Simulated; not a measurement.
# S2LaNa, a composed functional: a self-consistent calculation at fixed positions

Program: an electronic-structure code (development build), plane waves with its own PAW datasets. The cell is a known structure type with other elements put in, then strained and with its atoms displaced. It was generated, and needn't be a real material.

## Input

Lengths are in Å, energies in eV and positions fractional. Keys for the starting density, mixing and convergence are left out.

```yaml
crystal:
  lattice:
    - [4.025568, 0.012559, 0.016362]
    - [-2.001907, 3.51875, -0.00152]
    - [-1.981117, 1.181913, 6.975668]
  atoms:
    - { symbol: S, position: [0.226254, 0.737595, 0.722421] }
    - { symbol: S, position: [0.776686, 0.225733, 0.289534] }
    - { symbol: La, position: [0.465099, 0.48296, 0.513742] }
    - { symbol: Na, position: [0.99031, 0.989732, 0.988523] }
kpoints:
  mp_grid: { grid: [3, 3, 2], shift: [0, 0, 0] }
magnetization:
  spin_polarized: false
scf:
  occupations: { method: gaussian, width: 0.0175 }
hamiltonian:
  pseudopotentials: { kind: paw }
  xc: { exchange: pbe, correlation: pbe, exx: { coeff: 0.437 } }
basis:
  ecutwfc: 420
```

## Result

The hybrid ran on the mesh above. Its free energy and density were then corrected to a 5×5×3 mesh, by adding the change that a PBE run showed between the two meshes.

- Free energy: -9557.6230 eV per cell, -2389.4058 eV per atom (its zero depends on the PAW datasets)
- Valence electrons: 32
- k-points at the start of the run: 10
- Spin: not polarised

Electrons near each atom are the smooth valence density's integral over a sphere (radii in Å: S 1.32, La 1.40, Na 1.40). The spheres may overlap, only waves up to 11 Å⁻¹ are summed, and the values aren't ionic charges.

| Atom | Electrons |
|---|---|
| S 1 | 5.52 |
| S 2 | 5.46 |
| La 3 | 8.23 |
| Na 4 | 8.18 |

Long-wave Fourier components of the smooth valence density, as its integral over the cell times exp(-iG·r), in electrons:

| h k l | d, Å | Re | Im |
|---|---|---|---|
| 0 0 1 | 6.981 | -2.71 | 1.39 |
| 0 0 2 | 3.491 | 5.69 | 0.61 |
| 0 1 0 | 3.474 | 2.35 | -0.04 |
| 1 0 0 | 3.462 | 3.30 | -0.67 |
| 1 -1 -1 | 3.436 | 2.32 | -1.51 |
| 0 1 1 | 3.345 | 5.24 | 0.55 |
| 1 0 -1 | 3.315 | 4.99 | 1.16 |
| 1 -1 0 | 3.313 | 5.34 | 1.30 |
| 1 0 1 | 2.925 | 15.1 | 1.13 |
| 0 1 -1 | 2.919 | 15.3 | 1.46 |
| 1 -1 -2 | 2.895 | 15.0 | -0.18 |
| 0 1 2 | 2.702 | 4.65 | 1.60 |
| 1 -1 1 | 2.687 | 4.81 | 0.05 |
| 1 0 -2 | 2.676 | 4.51 | -1.70 |

This state isn't known to be the ground state.
